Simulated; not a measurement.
# Fe3As3Mn3, r2SCAN +U: a self-consistent calculation at fixed positions

Program: an electronic-structure code (development build), plane waves with its own PAW datasets. The cell is strained, with displaced atoms. It was generated, and needn't be a real material.

## Input

Lengths are in Å, energies in eV and positions fractional. Keys for the starting density, mixing and convergence are left out.

```yaml
crystal:
  lattice:
    - [6.180128, 0.020932, 0.044]
    - [-3.071936, 5.249508, -0.122886]
    - [0.024898, -0.065919, 3.392768]
  atoms:
    - { symbol: Fe, position: [0.284523, 0.018102, 0.970789] }
    - { symbol: Fe, position: [0.697951, 0.728141, 0.987943] }
    - { symbol: Fe, position: [0.012148, 0.305009, 0.00275] }
    - { symbol: As, position: [0.352344, 0.701406, 0.00566] }
    - { symbol: As, position: [0.681922, 0.379416, 0.002271] }
    - { symbol: As, position: [0.997967, 0.94965, 0.527033] }
    - { symbol: Mn, position: [0.574547, 0.004995, 0.503431] }
    - { symbol: Mn, position: [0.440322, 0.460197, 0.446824] }
    - { symbol: Mn, position: [0.020805, 0.584798, 0.522999] }
kpoints:
  mp_grid: { grid: [4, 4, 5], shift: [0.5, 0.5, 0.5] }
magnetization:
  spin_polarized: false
scf:
  occupations: { method: fermi_dirac }
  lower_state_search: "off"
hamiltonian:
  pseudopotentials: { kind: paw }
  xc: r2scan
  hubbard:
    projectors: all-electron-ortho-atomic
    sites:
      - { species: Fe, l: d, u: 6.51, j: 0.77 }
      - { species: Mn, l: d, u: 2.78, j: 0.57 }
basis:
  ecutwfc: 500
```

## Result

- Free energy: -39734.1156 eV per cell, -4414.9017 eV per atom (its zero depends on the PAW datasets)
- Energy extrapolated to zero smearing: -39734.0331 eV per cell
- Valence electrons: 138
- k-points at the start of the run: 40
- Spin: not polarised

Electrons near each atom are the smooth valence density's integral over a sphere (radii in Å: Fe 1.40, As 1.40, Mn 1.40). The spheres may overlap, only waves up to 11 Å⁻¹ are summed, and the values aren't ionic charges.

| Atom | Electrons |
|---|---|
| Fe 1 | 16.45 |
| Fe 2 | 17.04 |
| Fe 3 | 16.02 |
| As 4 | 15.35 |
| As 5 | 15.02 |
| As 6 | 14.69 |
| Mn 7 | 14.79 |
| Mn 8 | 14.93 |
| Mn 9 | 15.11 |

Eigenvalues of the Hubbard occupation matrices (for one spin):

- Fe 1 3d: 0.28 0.51 0.88 0.93 0.94
- Fe 2 3d: 0.45 0.56 0.82 0.87 0.92
- Fe 3 3d: 0.22 0.39 0.93 0.94 0.96
- Mn 7 3d: 0.27 0.36 0.70 0.82 0.86
- Mn 8 3d: 0.26 0.30 0.75 0.81 0.88
- Mn 9 3d: 0.34 0.49 0.67 0.72 0.86

Long-wave Fourier components of the smooth valence density, as the integral over the cell of the density times exp(-iG·r), in electrons:

| h k l | d, Å | Re | Im |
|---|---|---|---|
| 1 0 0 | 5.344 | -4.62 | -0.50 |
| 1 -1 0 | 5.311 | -1.65 | -1.31 |
| 0 1 0 | 5.257 | -4.58 | 9.68 |
| 0 0 1 | 3.391 | 14.8 | 2.49 |
| 2 -1 0 | 3.090 | -2.02 | 6.97 |
| 1 1 0 | 3.058 | 0.54 | -13.1 |
| 1 -2 0 | 3.039 | 4.33 | -14.1 |
| 0 1 -1 | 2.901 | -3.13 | -9.51 |
| 1 -1 1 | 2.900 | 1.50 | -0.46 |
| 1 0 -1 | 2.872 | -6.36 | -5.20 |
| 1 0 1 | 2.854 | -6.54 | 5.66 |
| 1 -1 -1 | 2.817 | -5.77 | 4.27 |
| 0 1 1 | 2.800 | -8.29 | 2.46 |
| 2 0 0 | 2.672 | 15.1 | -5.31 |

This state isn't known to be the ground state. Spin polarisation was switched off, and a magnetic state may lie much lower.
